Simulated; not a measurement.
# Au4Nd2In2, PBE: a self-consistent calculation at fixed positions

Program: an electronic-structure code (development build), plane waves with its own PAW datasets. The cell is a crystal's, with a point defect. It was generated, and needn't be a real material.

## Input

Lengths are in Å, energies in eV and positions fractional. Keys for the starting density, mixing and convergence are left out.

```yaml
crystal:
  lattice:
    - [-3.796892, 7.357136, 3.751309]
    - [3.388444, -0.059027, 3.460916]
    - [3.413903, 3.529317, -0.084486]
  atoms:
    - { symbol: Au, position: [0.125949, 0.380125, 0.342786] }
    - { symbol: Au, position: [0.601068, 0.878241, 0.27079] }
    - { symbol: Au, position: [0.40907, 0.177281, 0.736655] }
    - { symbol: Au, position: [0.864603, 0.604004, 0.717826] }
    - { symbol: Nd, position: [0.990057, 0.021945, 0.986653] }
    - { symbol: In, position: [0.484912, 0.499815, 0.953764] }
    - { symbol: In, position: [0.245763, 0.644466, 0.578308] }
    - { symbol: Nd, position: [0.755095, 0.199351, 0.497356] }
kpoints:
  mp_grid: { grid: [2, 4, 5], shift: [0.0, 0.5, 0.5] }
magnetization:
  spin_polarized: false
scf:
  occupations: { method: fermi_dirac }
  lower_state_search: "off"
hamiltonian:
  pseudopotentials: { kind: paw }
  xc: pbe
basis:
  ecutwfc: 420
```

## Result

- Free energy: -78453.9970 eV per cell, -9806.7496 eV per atom (its zero depends on the PAW datasets)
- Energy extrapolated to zero smearing: -78453.4040 eV per cell
- Valence electrons: 130
- k-points at the start of the run: 20
- Spin: not polarised

Electrons near each atom are the smooth valence density's integral over a sphere (radii in Å: Au 1.40, Nd 1.40, In 1.40). The spheres may overlap, only waves up to 11 Å⁻¹ are summed, and the values aren't ionic charges.

| Atom | Electrons |
|---|---|
| Au 1 | 17.98 |
| Au 2 | 17.86 |
| Au 3 | 17.94 |
| Au 4 | 17.96 |
| Nd 5 | 11.65 |
| In 6 | 11.54 |
| In 7 | 11.57 |
| Nd 8 | 11.64 |

Long-wave Fourier components of the smooth valence density, as the integral over the cell of the density times exp(-iG·r), in electrons:

| h k l | d, Å | Re | Im |
|---|---|---|---|
| 1 0 0 | 8.596 | -3.78 | 1.86 |
| 2 0 0 | 4.298 | 8.22 | 2.23 |
| 1 0 1 | 4.291 | -3.74 | 0.49 |
| 0 1 0 | 4.229 | -8.82 | -6.61 |
| 0 1 1 | 4.117 | 10.9 | -7.06 |
| 0 0 1 | 4.111 | -13.4 | 9.96 |
| 1 -1 0 | 4.069 | 0.02 | 11.3 |
| 1 1 1 | 3.978 | 7.46 | -0.95 |
| 2 0 1 | 3.615 | -18.5 | 7.10 |
| 1 1 0 | 3.570 | -20.5 | 11.1 |
| 1 -1 -1 | 3.495 | -17.7 | -13.2 |
| 1 0 -1 | 3.314 | -7.02 | 3.64 |
| 2 -1 0 | 3.298 | 4.90 | -0.98 |
| 2 1 1 | 3.254 | 15.6 | -1.83 |

This state isn't known to be the ground state. Spin polarisation was switched off, and a magnetic state may lie much lower.
